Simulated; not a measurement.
# SiFe2V, r2SCAN: a self-consistent calculation at fixed positions

Program: an electronic-structure code (development build), plane waves with its own PAW datasets. The cell matches entry 1539793 of the Crystallography Open Database, at 0.993 times its volume per atom.

## Input

Lengths are in Å, energies in eV and positions fractional. Keys for the starting density, mixing and convergence are left out.

```yaml
crystal:
  lattice:
    - [0.0, 2.808114, 2.808114]
    - [2.808114, 0.0, 2.808114]
    - [2.808114, 2.808114, 0.0]
  atoms:
    - { symbol: Si, position: [0.5, 0.5, 0.5] }
    - { symbol: Fe, position: [0.25, 0.25, 0.25] }
    - { symbol: Fe, position: [0.75, 0.75, 0.75] }
    - { symbol: V, position: [0.0, 0.0, 0.0] }
kpoints:
  mp_grid: { grid: [6, 6, 6], shift: [0.0, 0.0, 0.0] }
magnetization:
  spin_polarized: false
scf:
  occupations: { method: cold, width: 0.0108 }
  lower_state_search: "off"
hamiltonian:
  pseudopotentials: { kind: paw }
  xc: r2scan
basis:
  ecutwfc: 500
```

## Result

- Free energy: -12528.9155 eV per cell, -3132.2289 eV per atom (its zero depends on the PAW datasets)
- Energy extrapolated to zero smearing: -12528.9154 eV per cell
- Valence electrons: 49
- k-points at the start of the run: 16
- Spin: not polarised

Electrons near each atom are the smooth valence density's integral over a sphere (radii in Å: Si 1.40, Fe 1.40, V 1.40). The spheres may overlap, only waves up to 11 Å⁻¹ are summed, and the values aren't ionic charges.

| Atom | Electrons |
|---|---|
| Si 1 | 4.00 |
| Fe 2 | 16.41 |
| Fe 3 | 16.41 |
| V 4 | 12.78 |

Long-wave Fourier components of the smooth valence density, as its integral over the cell times exp(-iG·r), in electrons:

| h k l | d, Å | Re | Im |
|---|---|---|---|
| 0 0 1 | 3.243 | 7.49 | 0.00 |
| 0 1 0 | 3.243 | 7.49 | 0.00 |
| 1 0 0 | 3.243 | 7.49 | 0.00 |
| 1 1 1 | 3.243 | 7.49 | 0.00 |
| 0 1 1 | 2.808 | -13.3 | 0.00 |
| 1 0 1 | 2.808 | -13.3 | 0.00 |
| 1 1 0 | 2.808 | -13.3 | 0.00 |
| 0 1 -1 | 1.986 | 22.2 | 0.00 |
| 1 0 -1 | 1.986 | 22.2 | 0.00 |
| 1 1 2 | 1.986 | 22.2 | 0.00 |
| 1 2 1 | 1.986 | 22.2 | 0.00 |
| 1 -1 0 | 1.986 | 22.2 | 0.00 |
| 2 1 1 | 1.986 | 22.2 | 0.00 |
| 0 1 2 | 1.693 | 4.70 | 0.00 |

This state isn't known to be the ground state.
